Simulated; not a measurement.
# YNi2Ge2, HSE06: a self-consistent calculation at fixed positions

Program: an electronic-structure code (development build), plane waves with its own PAW datasets. The cell is a known structure type with other elements put in, at an estimated volume. It was generated, and needn't be a real material.

## Input

Lengths are in Å, energies in eV and positions fractional. Keys for the starting density, mixing and convergence are left out.

```yaml
crystal:
  lattice:
    - [0.0, 4.097485, 0.0]
    - [4.097485, 0.0, 0.0]
    - [2.048743, 2.048743, -4.770055]
  atoms:
    - { symbol: "Y", position: [0.0, 0.0, 0.0] }
    - { symbol: Ni, position: [0.75, 0.25, 0.5] }
    - { symbol: Ni, position: [0.25, 0.75, 0.5] }
    - { symbol: Ge, position: [0.371, 0.371, 0.258] }
    - { symbol: Ge, position: [0.629, 0.629, 0.742] }
kpoints:
  mp_grid: { grid: [3, 3, 3], shift: [0, 0, 0] }
magnetization:
  spin_polarized: false
scf:
  occupations: { method: fermi_dirac }
hamiltonian:
  pseudopotentials: { kind: paw }
  xc: hse06
basis:
  ecutwfc: 420
```

## Result

The hybrid ran on the mesh above. Its free energy and density were then corrected to a 5×5×4 mesh, by adding the change that a PBE run showed between the two meshes.

- Free energy: -24121.8473 eV per cell, -4824.3695 eV per atom (its zero depends on the PAW datasets)
- Valence electrons: 75
- k-points at the start of the run: 6
- Spin: not polarised

Electrons near each atom are the smooth valence density's integral over a sphere (radii in Å: Y 1.40, Ni 1.38, Ge 1.40). The spheres may overlap, only waves up to 11 Å⁻¹ are summed, and the values aren't ionic charges.

| Atom | Electrons |
|---|---|
| Y 1 | 8.90 |
| Ni 2 | 17.87 |
| Ni 3 | 17.87 |
| Ge 4 | 13.27 |
| Ge 5 | 13.27 |

Long-wave Fourier components of the smooth valence density, as its integral over the cell times exp(-iG·r), in electrons:

| h k l | d, Å | Re | Im |
|---|---|---|---|
| 0 0 1 | 4.770 | -25.5 | 0.00 |
| 0 1 0 | 3.765 | -8.42 | 0.00 |
| 1 0 0 | 3.765 | -8.42 | 0.00 |
| 0 1 1 | 3.765 | -8.42 | 0.00 |
| 1 0 1 | 3.765 | -8.42 | 0.00 |
| 1 1 1 | 2.897 | -3.07 | 0.00 |
| 1 -1 0 | 2.897 | -3.07 | 0.00 |
| 0 1 -1 | 2.512 | 17.2 | 0.00 |
| 1 0 -1 | 2.512 | 17.2 | 0.00 |
| 0 1 2 | 2.512 | 17.2 | 0.00 |
| 1 0 2 | 2.512 | 17.2 | 0.00 |
| 1 1 0 | 2.476 | 27.8 | 0.00 |
| 1 1 2 | 2.476 | 27.8 | 0.00 |
| 1 -1 1 | 2.476 | 27.8 | 0.00 |

This state isn't known to be the ground state.
